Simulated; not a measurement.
# SrS2As2, r2SCAN: a self-consistent calculation at fixed positions

Program: an electronic-structure code (development build), plane waves with its own PAW datasets. The cell is a known structure type with other elements put in, at an estimated volume. It was generated, and needn't be a real material.

## Input

Lengths are in Å, energies in eV and positions fractional. Keys for the starting density, mixing and convergence are left out.

```yaml
crystal:
  lattice:
    - [0.0, 4.211593, 0.0]
    - [4.211593, 0.0, 0.0]
    - [2.105797, 2.105797, -6.634791]
  atoms:
    - { symbol: Sr, position: [0.0, 0.0, 0.0] }
    - { symbol: S, position: [0.25, 0.75, 0.5] }
    - { symbol: S, position: [0.75, 0.25, 0.5] }
    - { symbol: As, position: [0.36, 0.36, 0.28] }
    - { symbol: As, position: [0.64, 0.64, 0.72] }
kpoints:
  mp_grid: { grid: [5, 5, 3], shift: [0.0, 0.0, 0.5] }
magnetization:
  spin_polarized: false
scf:
  occupations: { method: fermi_dirac }
  lower_state_search: "off"
hamiltonian:
  pseudopotentials: { kind: paw }
  xc: r2scan
basis:
  ecutwfc: 500
```

## Result

- Free energy: -15094.6121 eV per cell, -3018.9224 eV per atom (its zero depends on the PAW datasets)
- Energy extrapolated to zero smearing: -15094.5303 eV per cell
- Valence electrons: 52
- k-points at the start of the run: 24
- Spin: not polarised

Electrons near each atom are the smooth valence density's integral over a sphere (radii in Å: Sr 1.40, S 1.32, As 1.40). The spheres may overlap, only waves up to 11 Å⁻¹ are summed, and the values aren't ionic charges.

| Atom | Electrons |
|---|---|
| Sr 1 | 7.95 |
| S 2 | 5.28 |
| S 3 | 5.28 |
| As 4 | 13.92 |
| As 5 | 13.92 |

Long-wave Fourier components of the smooth valence density, as its integral over the cell times exp(-iG·r), in electrons:

| h k l | d, Å | Re | Im |
|---|---|---|---|
| 0 0 1 | 6.635 | -7.13 | 0.00 |
| 0 1 0 | 4.014 | -8.94 | 0.00 |
| 0 1 1 | 4.014 | -8.94 | 0.00 |
| 1 0 0 | 4.014 | -8.94 | 0.00 |
| 1 0 1 | 4.014 | -8.94 | 0.00 |
| 0 0 2 | 3.317 | -8.60 | 0.00 |
| 0 1 2 | 3.050 | 22.3 | 0.00 |
| 0 1 -1 | 3.050 | 22.3 | 0.00 |
| 1 0 2 | 3.050 | 22.3 | 0.00 |
| 1 0 -1 | 3.050 | 22.3 | 0.00 |
| 1 1 1 | 2.978 | 19.3 | 0.00 |
| 1 -1 0 | 2.978 | 19.3 | 0.00 |
| 1 1 0 | 2.717 | 4.87 | 0.00 |
| 1 1 2 | 2.717 | 4.87 | 0.00 |

This state isn't known to be the ground state.
